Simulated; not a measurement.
# Ge4Hf4, PBE: a self-consistent calculation at fixed positions

Program: an electronic-structure code (development build), plane waves with its own PAW datasets. The cell is a known structure type with other elements put in, at an estimated volume. It was generated, and needn't be a real material.

## Input

Lengths are in Å, energies in eV and positions fractional. Keys for the starting density, mixing and convergence are left out.

```yaml
crystal:
  lattice:
    - [5.334943, 0.0, 0.0]
    - [0.0, 5.334943, 0.0]
    - [0.0, 0.0, 5.334943]
  atoms:
    - { symbol: Ge, position: [0.845, 0.845, 0.845] }
    - { symbol: Ge, position: [0.655, 0.155, 0.345] }
    - { symbol: Ge, position: [0.345, 0.655, 0.155] }
    - { symbol: Ge, position: [0.155, 0.345, 0.655] }
    - { symbol: Hf, position: [0.155, 0.155, 0.155] }
    - { symbol: Hf, position: [0.345, 0.845, 0.655] }
    - { symbol: Hf, position: [0.655, 0.345, 0.845] }
    - { symbol: Hf, position: [0.845, 0.655, 0.345] }
kpoints:
  mp_grid: { grid: [4, 4, 4], shift: [0.5, 0.5, 0.5] }
magnetization:
  spin_polarized: false
scf:
  occupations: { method: fermi_dirac }
  lower_state_search: "off"
hamiltonian:
  pseudopotentials: { kind: paw }
  xc: pbe
basis:
  ecutwfc: 420
```

## Result

- Free energy: -80068.9770 eV per cell, -10008.6221 eV per atom (its zero depends on the PAW datasets)
- Energy extrapolated to zero smearing: -80068.8600 eV per cell
- Valence electrons: 160
- k-points at the start of the run: 4
- Spin: not polarised

Electrons near each atom are the smooth valence density's integral over a sphere (radii in Å: Ge 1.40, Hf 1.40). The spheres may overlap, only waves up to 11 Å⁻¹ are summed, and the values aren't ionic charges.

| Atom | Electrons |
|---|---|
| Ge 1 | 13.08 |
| Ge 2 | 13.08 |
| Ge 3 | 13.08 |
| Ge 4 | 13.08 |
| Hf 5 | 23.94 |
| Hf 6 | 23.94 |
| Hf 7 | 23.94 |
| Hf 8 | 23.94 |

Long-wave Fourier components of the smooth valence density, as the integral over the cell of the density times exp(-iG·r), in electrons:

| h k l | d, Å | Re | Im |
|---|---|---|---|
| 0 1 1 | 3.772 | 0.00 | -16.6 |
| 0 1 -1 | 3.772 | 0.00 | -16.6 |
| 1 0 1 | 3.772 | 0.00 | -16.6 |
| 1 0 -1 | 3.772 | 0.00 | 16.6 |
| 1 1 0 | 3.772 | 0.00 | -16.6 |
| 1 -1 0 | 3.772 | 0.00 | -16.6 |
| 1 1 1 | 3.080 | 19.5 | 17.6 |
| 1 1 -1 | 3.080 | 19.5 | -17.6 |
| 1 -1 1 | 3.080 | 19.5 | -17.6 |
| 1 -1 -1 | 3.080 | 19.5 | 17.6 |
| 0 0 2 | 2.667 | -36.7 | 0.00 |
| 0 2 0 | 2.667 | -36.7 | 0.00 |
| 2 0 0 | 2.667 | -36.7 | 0.00 |
| 0 1 2 | 2.386 | 0.00 | -12.9 |

This state isn't known to be the ground state.
